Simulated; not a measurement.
# LuH2, PBE: a self-consistent calculation at fixed positions

Program: an electronic-structure code (development build), plane waves with its own PAW datasets. The cell is strained, with displaced atoms. It was generated, and needn't be a real material.

## Input

Lengths are in Å, energies in eV and positions fractional. Keys for the starting density, mixing and convergence are left out.

```yaml
crystal:
  lattice:
    - [-0.03379, 2.558048, 2.454286]
    - [2.449039, 0.001299, 2.419198]
    - [2.508648, 2.582567, -0.058309]
  atoms:
    - { symbol: Lu, position: [0.961141, 0.03678, 0.020584] }
    - { symbol: H, position: [0.185715, 0.290568, 0.208147] }
    - { symbol: H, position: [0.800806, 0.727938, 0.71892] }
kpoints:
  mp_grid: { grid: [6, 6, 6], shift: [0.0, 0.0, 0.5] }
magnetization:
  spin_polarized: false
scf:
  occupations: { method: methfessel_paxton, width: 0.0131 }
  lower_state_search: "off"
hamiltonian:
  pseudopotentials: { kind: paw }
  xc: pbe
basis:
  ecutwfc: 420
```

## Result

- Free energy: -14765.7533 eV per cell, -4921.9178 eV per atom (its zero depends on the PAW datasets)
- Energy extrapolated to zero smearing: -14765.7533 eV per cell
- Valence electrons: 27
- k-points at the start of the run: 108
- Spin: not polarised

Electrons near each atom are the smooth valence density's integral over a sphere (radii in Å: Lu 1.40, H 0.66). The spheres may overlap, only waves up to 11 Å⁻¹ are summed, and the values aren't ionic charges.

| Atom | Electrons |
|---|---|
| Lu 1 | 23.01 |
| H 2 | 0.72 |
| H 3 | 0.71 |

Long-wave Fourier components of the smooth valence density, as its integral over the cell times exp(-iG·r), in electrons:

| h k l | d, Å | Re | Im |
|---|---|---|---|
| 0 0 1 | 2.953 | 16.9 | -2.18 |
| 1 0 0 | 2.916 | 16.9 | 4.11 |
| 1 1 1 | 2.861 | 16.3 | -1.99 |
| 0 1 0 | 2.859 | 15.9 | -3.79 |
| 1 0 1 | 2.570 | 14.3 | 1.45 |
| 0 1 1 | 2.494 | 13.0 | -5.62 |
| 1 1 0 | 2.465 | 13.9 | 0.22 |
| 1 1 2 | 1.799 | 11.5 | -2.35 |
| 1 0 -1 | 1.787 | 11.1 | 3.91 |
| 0 1 -1 | 1.787 | 11.8 | -1.35 |
| 1 -1 0 | 1.781 | 10.5 | 5.12 |
| 2 1 1 | 1.771 | 11.5 | 1.58 |
| 1 2 1 | 1.721 | 10.7 | -3.45 |
| 1 0 2 | 1.553 | 8.84 | -0.24 |

This state isn't known to be the ground state.
